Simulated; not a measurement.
# Ba3In2Cl2O5, a composed functional: a self-consistent calculation at fixed positions

Program: an electronic-structure code (development build), plane waves with its own PAW datasets. The cell is strained, with displaced atoms. It was generated, and needn't be a real material.

## Input

Lengths are in Å, energies in eV and positions fractional. Keys for the starting density, mixing and convergence are left out.

```yaml
crystal:
  lattice:
    - [0.104338, 4.396074, 0.009194]
    - [4.217698, 0.104338, -0.011915]
    - [2.19608, 2.223152, -12.442825]
  atoms:
    - { symbol: Ba, position: [0.511204, 0.47493, 0.993671] }
    - { symbol: Ba, position: [0.309484, 0.322646, 0.331284] }
    - { symbol: Ba, position: [0.660793, 0.662931, 0.678566] }
    - { symbol: In, position: [0.07709, 0.067934, 0.835659] }
    - { symbol: In, position: [0.908332, 0.909795, 0.173224] }
    - { symbol: Cl, position: [0.197989, 0.196433, 0.579516] }
    - { symbol: Cl, position: [0.803278, 0.774612, 0.41008] }
    - { symbol: O, position: [0.589179, 0.116744, 0.81092] }
    - { symbol: O, position: [0.081147, 0.567671, 0.821975] }
    - { symbol: O, position: [0.4, 0.906926, 0.187441] }
    - { symbol: O, position: [0.908046, 0.4055, 0.187895] }
    - { symbol: O, position: [0.000961, 0.012094, 0.980803] }
kpoints:
  mp_grid: { grid: [4, 4, 2], shift: [0.0, 0.0, 0.5] }
magnetization:
  spin_polarized: false
scf:
  occupations: { method: methfessel_paxton, width: 0.2569 }
  lower_state_search: "off"
hamiltonian:
  pseudopotentials: { kind: paw }
  xc: { exchange: rpw86, correlation: pbe }
basis:
  ecutwfc: 420
```

## Result

- Free energy: -34377.2695 eV per cell, -2864.7725 eV per atom (its zero depends on the PAW datasets)
- Energy extrapolated to zero smearing: -34377.2698 eV per cell
- Valence electrons: 100
- k-points at the start of the run: 16
- Spin: not polarised

Electrons near each atom are the smooth valence density's integral over a sphere (radii in Å: Ba 1.40, In 1.40, Cl 1.28, O 0.95). The spheres may overlap, only waves up to 11 Å⁻¹ are summed, and the values aren't ionic charges.

| Atom | Electrons |
|---|---|
| Ba 1 | 7.31 |
| Ba 2 | 7.38 |
| Ba 3 | 7.38 |
| In 4 | 12.08 |
| In 5 | 11.50 |
| Cl 6 | 6.25 |
| Cl 7 | 6.26 |
| O 8 | 5.64 |
| O 9 | 5.67 |
| O 10 | 5.62 |
| O 11 | 5.65 |
| O 12 | 5.75 |

Long-wave Fourier components of the smooth valence density, as its integral over the cell times exp(-iG·r), in electrons:

| h k l | d, Å | Re | Im |
|---|---|---|---|
| 0 0 1 | 12.441 | 16.6 | 0.53 |
| 0 0 2 | 6.221 | -17.1 | 3.92 |
| 1 0 0 | 4.329 | 14.7 | 0.60 |
| 1 0 1 | 4.322 | 11.5 | 0.44 |
| 0 1 1 | 4.159 | 13.2 | -0.95 |
| 0 1 0 | 4.151 | 12.6 | -1.57 |
| 0 0 3 | 4.147 | -17.2 | 3.91 |
| 1 0 -1 | 3.889 | 3.59 | 1.34 |
| 1 0 2 | 3.874 | 3.58 | 1.27 |
| 0 1 2 | 3.766 | 3.35 | -1.36 |
| 0 1 -1 | 3.748 | 1.91 | -0.88 |
| 1 0 -2 | 3.300 | -8.94 | -3.86 |
| 1 0 3 | 3.286 | -8.53 | 3.78 |
| 0 1 3 | 3.225 | -8.56 | 2.53 |

This state isn't known to be the ground state.
